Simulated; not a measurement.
# RbF3V, a composed functional: a self-consistent calculation at fixed positions

Program: an electronic-structure code (development build), plane waves with its own PAW datasets. The cell is strained, with displaced atoms. It was generated, and needn't be a real material.

## Input

Lengths are in Å, energies in eV and positions fractional. Keys for the starting density, mixing and convergence are left out.

```yaml
crystal:
  lattice:
    - [4.117496, -0.007626, 0.006119]
    - [-0.007626, 4.115703, -0.031858]
    - [0.006119, -0.031858, 4.112809]
  atoms:
    - { symbol: Rb, position: [0.979187, 0.994449, 0.022014] }
    - { symbol: F, position: [0.515204, 0.519033, 0.991855] }
    - { symbol: F, position: [0.013543, 0.50709, 0.489655] }
    - { symbol: F, position: [0.519007, 0.991441, 0.48689] }
    - { symbol: V, position: [0.494008, 0.512641, 0.519358], spin: 2.0 }
kpoints:
  mp_grid: { grid: [5, 5, 5], shift: [0, 0, 0] }
magnetization:
  spin_polarized: true
scf:
  occupations: { method: fermi_dirac }
hamiltonian:
  pseudopotentials: { kind: paw }
  xc:
    exchange: pbe
    correlation: pbe
    exx: { coeff: 0.234, omega: 0.34 }
basis:
  ecutwfc: 420
```

## Result

- Free energy: -8611.4207 eV per cell, -1722.2841 eV per atom (its zero depends on the PAW datasets)
- Energy extrapolated to zero smearing: -8611.4207 eV per cell
- Valence electrons: 43
- k-points at the start of the run: 63
- Spin: collinear
- Total spin moment of the cell: about 3.0 μB

Electrons near each atom are the smooth valence density's integral over a sphere (radii in Å: Rb 1.40, F 0.96, V 1.40). The spheres may overlap, only waves up to 11 Å⁻¹ are summed, and the values aren't ionic charges. The spin moments are the program's own, from other spheres that don't overlap.

| Atom | Electrons | Spin moment, μB |
|---|---|---|
| Rb 1 | 7.51 | 0.00 |
| F 2 | 6.80 | 0.03 |
| F 3 | 6.79 | 0.03 |
| F 4 | 6.79 | 0.03 |
| V 5 | 12.48 | 2.15 |

Long-wave Fourier components of the smooth valence density, as its integral over the cell times exp(-iG·r), in electrons:

| h k l | d, Å | Re | Im |
|---|---|---|---|
| 1 0 0 | 4.117 | -10.4 | 1.18 |
| 0 1 0 | 4.115 | -10.4 | 2.36 |
| 0 0 1 | 4.112 | -10.4 | -0.18 |
| 0 1 -1 | 2.932 | 6.83 | 1.54 |
| 1 -1 0 | 2.916 | 6.81 | 2.66 |
| 1 0 1 | 2.914 | 6.77 | -0.58 |
| 1 0 -1 | 2.905 | 6.53 | 2.90 |
| 1 1 0 | 2.905 | 6.65 | 0.21 |
| 0 1 1 | 2.887 | 6.59 | -2.32 |
| 1 -1 1 | 2.393 | 10.1 | -0.05 |
| 1 1 -1 | 2.383 | 9.67 | -2.61 |
| 1 -1 -1 | 2.364 | 9.95 | -2.86 |
| 1 1 1 | 2.363 | 10.0 | 0.23 |
| 2 0 0 | 2.059 | 20.1 | -1.51 |

This state isn't known to be the ground state.
